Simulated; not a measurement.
# BrSe, r2SCAN: a self-consistent calculation at fixed positions

Program: an electronic-structure code (development build), plane waves with its own PAW datasets. The cell is a known structure type with other elements put in, at an estimated volume. It was generated, and needn't be a real material.

## Input

Lengths are in Å, energies in eV and positions fractional. Keys for the starting density, mixing and convergence are left out.

```yaml
crystal:
  lattice:
    - [0.0, 3.017889, 3.017889]
    - [3.017889, 0.0, 3.017889]
    - [3.017889, 3.017889, 0.0]
  atoms:
    - { symbol: Br, position: [0.0, 0.0, 0.0] }
    - { symbol: Se, position: [0.5, 0.5, 0.5] }
kpoints:
  mp_grid: { grid: [5, 5, 5], shift: [0.0, 0.0, 0.0] }
magnetization:
  spin_polarized: false
scf:
  occupations: { method: fermi_dirac, width: 0.0359 }
  lower_state_search: "off"
hamiltonian:
  pseudopotentials: { kind: paw }
  xc: r2scan
basis:
  ecutwfc: 500
```

## Result

- Free energy: -8269.7142 eV per cell, -4134.8571 eV per atom (its zero depends on the PAW datasets)
- Energy extrapolated to zero smearing: -8269.7064 eV per cell
- Valence electrons: 23
- k-points at the start of the run: 10
- Spin: not polarised

Electrons near each atom are the smooth valence density's integral over a sphere (radii in Å: Br 1.40, Se 1.40). The spheres may overlap, only waves up to 11 Å⁻¹ are summed, and the values aren't ionic charges.

| Atom | Electrons |
|---|---|
| Br 1 | 5.83 |
| Se 2 | 14.59 |

Long-wave Fourier components of the smooth valence density, as its integral over the cell times exp(-iG·r), in electrons:

| h k l | d, Å | Re | Im |
|---|---|---|---|
| 0 0 1 | 3.485 | -8.25 | 0.00 |
| 0 1 0 | 3.485 | -8.25 | 0.00 |
| 1 0 0 | 3.485 | -8.25 | 0.00 |
| 1 1 1 | 3.485 | -8.25 | 0.00 |
| 0 1 1 | 3.018 | 13.6 | 0.00 |
| 1 0 1 | 3.018 | 13.6 | 0.00 |
| 1 1 0 | 3.018 | 13.6 | 0.00 |
| 0 1 -1 | 2.134 | 9.29 | 0.00 |
| 1 0 -1 | 2.134 | 9.29 | 0.00 |
| 1 1 2 | 2.134 | 9.29 | 0.00 |
| 1 2 1 | 2.134 | 9.29 | 0.00 |
| 1 -1 0 | 2.134 | 9.29 | 0.00 |
| 2 1 1 | 2.134 | 9.29 | 0.00 |
| 0 1 2 | 1.820 | -6.67 | 0.00 |

This state isn't known to be the ground state.
